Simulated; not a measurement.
# CuC2N2S2HSiSrGa, r2SCAN: a self-consistent calculation at fixed positions

Program: an electronic-structure code (development build), plane waves with its own PAW datasets. The cell is a stack of two films. It was generated, and needn't be a real material.

## Input

Lengths are in Å, energies in eV and positions fractional. Keys for the starting density, mixing and convergence are left out.

```yaml
crystal:
  lattice:
    - [5.077456, 0.021578, -0.043773]
    - [0.565445, -3.960817, -0.056598]
    - [-0.083785, 0.129577, 9.974424]
  atoms:
    - { symbol: Cu, position: [0.794405, 0.208956, 0.109342] }
    - { symbol: C, position: [0.478286, 0.462344, 0.566205] }
    - { symbol: C, position: [0.323634, 0.987237, 0.231474] }
    - { symbol: "N", position: [0.112214, 0.068917, 0.199828] }
    - { symbol: "N", position: [0.466942, 0.356623, 0.017617] }
    - { symbol: S, position: [0.171201, 0.583732, 0.529783] }
    - { symbol: S, position: [0.619811, 0.897842, 0.275142] }
    - { symbol: H, position: [0.076021, 0.286361, 0.809286] }
    - { symbol: Si, position: [0.595137, 0.767025, 0.684006] }
    - { symbol: Sr, position: [0.153272, 0.765938, 0.923543] }
    - { symbol: Ga, position: [0.720385, 0.283408, 0.808936] }
kpoints:
  mp_grid: { grid: [4, 5, 2], shift: [0.5, 0.5, 0.5] }
magnetization:
  spin_polarized: true
scf:
  occupations: { method: gaussian, width: 0.0476 }
hamiltonian:
  pseudopotentials: { kind: paw }
  xc: r2scan
basis:
  ecutwfc: 500
```

## Result

- Free energy: -17709.8088 eV per cell, -1609.9826 eV per atom (its zero depends on the PAW datasets)
- Energy extrapolated to zero smearing: -17709.8076 eV per cell
- Valence electrons: 77
- k-points at the start of the run: 20
- Spin: collinear
- Total spin moment of the cell: about 0.9 μB

Electrons near each atom are the smooth valence density's integral over a sphere (radii in Å: Cu 1.40, C 1.06, N 1.02, S 1.32, H 0.66, Si 1.40, Sr 1.40, Ga 1.40). The spheres may overlap, only waves up to 11 Å⁻¹ are summed, and the values aren't ionic charges. The spin moments are the program's own, from other spheres that don't overlap.

| Atom | Electrons | Spin moment, μB |
|---|---|---|
| Cu 1 | 18.98 | 0.17 |
| C 2 | 3.93 | 0.10 |
| C 3 | 5.20 | 0.00 |
| N 4 | 5.57 | 0.00 |
| N 5 | 4.56 | 0.57 |
| S 6 | 5.59 | 0.05 |
| S 7 | 5.85 | 0.03 |
| H 8 | 0.66 | -0.02 |
| Si 9 | 3.56 | -0.04 |
| Sr 10 | 8.12 | -0.01 |
| Ga 11 | 12.09 | -0.01 |

Long-wave Fourier components of the smooth valence density, as its integral over the cell times exp(-iG·r), in electrons:

| h k l | d, Å | Re | Im |
|---|---|---|---|
| 0 0 1 | 9.971 | 22.7 | -3.62 |
| 1 0 0 | 5.029 | -1.47 | 14.6 |
| 0 0 2 | 4.985 | -3.32 | -11.4 |
| 1 0 -1 | 4.514 | 4.95 | 15.2 |
| 1 0 1 | 4.467 | 5.48 | 8.98 |
| 0 1 0 | 3.962 | 3.41 | -20.0 |
| 0 1 -1 | 3.716 | 10.2 | -1.73 |
| 0 1 1 | 3.650 | 2.97 | -30.2 |
| 1 0 -2 | 3.564 | -7.11 | -7.38 |
| 1 0 2 | 3.517 | 9.91 | -10.1 |
| 1 1 0 | 3.343 | 29.7 | 2.21 |
| 0 0 3 | 3.324 | -16.7 | -3.36 |
| 1 1 -1 | 3.199 | 24.3 | -2.87 |
| 0 1 -2 | 3.142 | 2.00 | 7.38 |

This state isn't known to be the ground state.
